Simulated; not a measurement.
# SnSe3Cu2Zn, PBE with spin-orbit coupling: a self-consistent calculation at fixed positions

Program: an electronic-structure code (development build), plane waves with its own PAW datasets. The cell is a crystal's, with a point defect. It was generated, and needn't be a real material.

## Input

Lengths are in Å, energies in eV and positions fractional. Keys for the starting density, mixing and convergence are left out.

```yaml
crystal:
  lattice:
    - [-0.082856, 5.655848, 0.028508]
    - [5.653002, -0.082856, 0.246225]
    - [2.539683, 2.758085, -5.731527]
  atoms:
    - { symbol: Sn, position: [0.498678, 0.509591, 0.004462] }
    - { symbol: Se, position: [0.382004, 0.887878, 0.735008] }
    - { symbol: Se, position: [0.103275, 0.115779, 0.251503] }
    - { symbol: Se, position: [0.900108, 0.35794, 0.73975] }
    - { symbol: Cu, position: [0.75264, 0.248406, 0.491498] }
    - { symbol: Cu, position: [0.260873, 0.744039, 0.497447] }
    - { symbol: Zn, position: [0.991892, 0.02044, 0.995254] }
kpoints:
  mp_grid: { grid: [4, 4, 3], shift: [0.0, 0.0, 0.0] }
magnetization:
  noncollinear: true
  spin_orbit: true
scf:
  occupations: { method: fermi_dirac, width: 0.1462 }
hamiltonian:
  pseudopotentials: { kind: paw_fr }
  xc: pbe
basis:
  ecutwfc: 420
```

## Result

- Free energy: -39004.7296 eV per cell, -5572.1042 eV per atom (its zero depends on the PAW datasets)
- Energy extrapolated to zero smearing: -39004.6953 eV per cell
- Valence electrons: 112
- k-points at the start of the run: 26
- Spin: spinor wavefunctions, with every site's spin moment under 0.01 μB

Electrons near each atom are the smooth valence density's integral over a sphere (radii in Å: Sn 1.40, Se 1.40, Cu 1.40, Zn 1.40). The spheres may overlap, only waves up to 11 Å⁻¹ are summed, and the values aren't ionic charges.

| Atom | Electrons |
|---|---|
| Sn 1 | 12.16 |
| Se 2 | 15.12 |
| Se 3 | 15.14 |
| Se 4 | 15.14 |
| Cu 5 | 18.43 |
| Cu 6 | 18.30 |
| Zn 7 | 11.29 |

Long-wave Fourier components of the smooth valence density, as its integral over the cell times exp(-iG·r), in electrons:

| h k l | d, Å | Re | Im |
|---|---|---|---|
| 0 0 1 | 5.852 | -15.1 | 13.0 |
| 0 1 0 | 5.256 | 10.8 | -11.7 |
| 1 0 0 | 5.115 | 10.3 | -9.10 |
| 1 0 1 | 5.068 | -6.37 | -8.45 |
| 0 1 1 | 4.916 | -8.80 | -8.46 |
| 1 -1 0 | 4.053 | -25.3 | 8.45 |
| 1 1 1 | 3.933 | -0.11 | -4.39 |
| 1 -1 1 | 3.418 | 48.4 | -33.8 |
| 1 1 0 | 3.372 | 48.6 | -36.5 |
| 0 1 -1 | 3.344 | 6.63 | 5.89 |
| 1 -1 -1 | 3.252 | 50.6 | 32.8 |
| 1 0 -1 | 3.229 | 6.33 | 8.38 |
| 1 0 2 | 3.194 | -12.1 | 9.70 |
| 1 1 2 | 3.166 | 43.1 | 33.7 |

This state isn't known to be the ground state.
